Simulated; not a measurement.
# LaTe4S, PBE: a self-consistent calculation at fixed positions

Program: an electronic-structure code (development build), plane waves with its own PAW datasets. The cell is a crystal's, with a point defect. It was generated, and needn't be a real material.

## Input

Lengths are in Å, energies in eV and positions fractional. Keys for the starting density, mixing and convergence are left out.

```yaml
crystal:
  lattice:
    - [3.152396, 5.514708, -0.003498]
    - [-3.267104, 5.580935, -0.056749]
    - [0.043265, -0.028261, 5.340433]
  atoms:
    - { symbol: La, position: [0.973035, 0.024524, 0.038119] }
    - { symbol: Te, position: [0.323769, 0.296354, 0.975332] }
    - { symbol: Te, position: [0.636587, 0.675244, 0.053471] }
    - { symbol: Te, position: [0.499795, 0.479141, 0.486761] }
    - { symbol: S, position: [0.514173, 0.897242, 0.493893] }
    - { symbol: Te, position: [0.006533, 0.463215, 0.494722] }
kpoints:
  mp_grid: { grid: [3, 3, 4], shift: [0.5, 0.0, 0.5] }
magnetization:
  spin_polarized: false
scf:
  occupations: { method: fermi_dirac }
  lower_state_search: "off"
hamiltonian:
  pseudopotentials: { kind: paw }
  xc: pbe
basis:
  ecutwfc: 420
```

## Result

- Free energy: -35072.0950 eV per cell, -5845.3492 eV per atom (its zero depends on the PAW datasets)
- Energy extrapolated to zero smearing: -35072.0079 eV per cell
- Valence electrons: 81
- k-points at the start of the run: 18
- Spin: not polarised

Electrons near each atom are the smooth valence density's integral over a sphere (radii in Å: La 1.40, Te 1.40, S 1.32). The spheres may overlap, only waves up to 11 Å⁻¹ are summed, and the values aren't ionic charges.

| Atom | Electrons |
|---|---|
| La 1 | 8.05 |
| Te 2 | 14.01 |
| Te 3 | 14.03 |
| Te 4 | 13.97 |
| S 5 | 5.14 |
| Te 6 | 13.96 |

Long-wave Fourier components of the smooth valence density, as its integral over the cell times exp(-iG·r), in electrons:

| h k l | d, Å | Re | Im |
|---|---|---|---|
| 0 1 0 | 5.605 | -24.9 | -4.15 |
| 1 1 0 | 5.547 | -11.2 | -6.35 |
| 1 0 0 | 5.506 | -12.0 | -0.76 |
| 0 0 1 | 5.340 | 1.91 | -5.81 |
| 0 1 -1 | 3.904 | 12.0 | -1.22 |
| 1 1 -1 | 3.867 | 0.94 | 2.09 |
| 1 0 1 | 3.850 | 1.54 | 0.12 |
| 0 1 1 | 3.829 | 20.9 | 0.83 |
| 1 1 1 | 3.827 | -8.32 | -1.24 |
| 1 0 -1 | 3.817 | -7.58 | -1.87 |
| 1 2 0 | 3.233 | 21.1 | 3.75 |
| 1 -1 0 | 3.209 | 21.4 | 5.44 |
| 2 1 0 | 3.176 | 5.57 | 5.73 |
| 0 2 0 | 2.803 | 7.72 | 4.95 |

This state isn't known to be the ground state.
